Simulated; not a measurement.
# NiPt2Cr, PBEsol: a self-consistent calculation at fixed positions

Program: an electronic-structure code (development build), plane waves with its own PAW datasets. The cell is a known structure type with other elements put in, then strained and with its atoms displaced. It was generated, and needn't be a real material.

## Input

Lengths are in Å, energies in eV and positions fractional. Keys for the starting density, mixing and convergence are left out.

```yaml
crystal:
  lattice:
    - [3.825147, -0.018866, -0.006745]
    - [-0.018866, 3.737946, -0.035262]
    - [-0.006616, -0.034588, 3.784818]
  atoms:
    - { symbol: Ni, position: [0.534293, 0.47832, 0.97892] }
    - { symbol: Pt, position: [0.936475, 0.441995, 0.475755] }
    - { symbol: Pt, position: [0.44054, 0.05077, 0.53042] }
    - { symbol: Cr, position: [0.055147, 0.998853, 0.993615] }
kpoints:
  mp_grid: { grid: [5, 5, 5], shift: [0.5, 0.5, 0.0] }
magnetization:
  spin_polarized: false
scf:
  occupations: { method: fermi_dirac }
  lower_state_search: "off"
hamiltonian:
  pseudopotentials: { kind: paw }
  xc: pbesol
basis:
  ecutwfc: 420
```

## Result

- Free energy: -33920.2950 eV per cell, -8480.0737 eV per atom (its zero depends on the PAW datasets)
- Energy extrapolated to zero smearing: -33920.1850 eV per cell
- Valence electrons: 68
- k-points at the start of the run: 63
- Spin: not polarised

Electrons near each atom are the smooth valence density's integral over a sphere (radii in Å: Ni 1.38, Pt 1.40, Cr 1.40). The spheres may overlap, only waves up to 11 Å⁻¹ are summed, and the values aren't ionic charges.

| Atom | Electrons |
|---|---|
| Ni 1 | 18.06 |
| Pt 2 | 17.40 |
| Pt 3 | 17.49 |
| Cr 4 | 13.76 |

Long-wave Fourier components of the smooth valence density, as its integral over the cell times exp(-iG·r), in electrons:

| h k l | d, Å | Re | Im |
|---|---|---|---|
| 1 0 0 | 3.825 | -4.67 | -0.15 |
| 0 0 1 | 3.784 | 0.04 | 2.90 |
| 0 1 0 | 3.737 | -3.95 | -10.6 |
| 1 0 -1 | 2.695 | -5.32 | 3.97 |
| 1 -1 0 | 2.687 | 3.06 | -13.9 |
| 1 0 1 | 2.685 | -3.30 | -4.87 |
| 0 1 -1 | 2.684 | -4.35 | 2.89 |
| 1 1 0 | 2.660 | 4.38 | -11.1 |
| 0 1 1 | 2.635 | -3.78 | 6.32 |
| 1 -1 1 | 2.202 | 31.6 | 0.24 |
| 1 1 -1 | 2.192 | 30.8 | 0.98 |
| 1 -1 -1 | 2.180 | 28.3 | -3.18 |
| 1 1 1 | 2.160 | 29.3 | 3.20 |
| 2 0 0 | 1.913 | 22.3 | -0.01 |

This state isn't known to be the ground state.
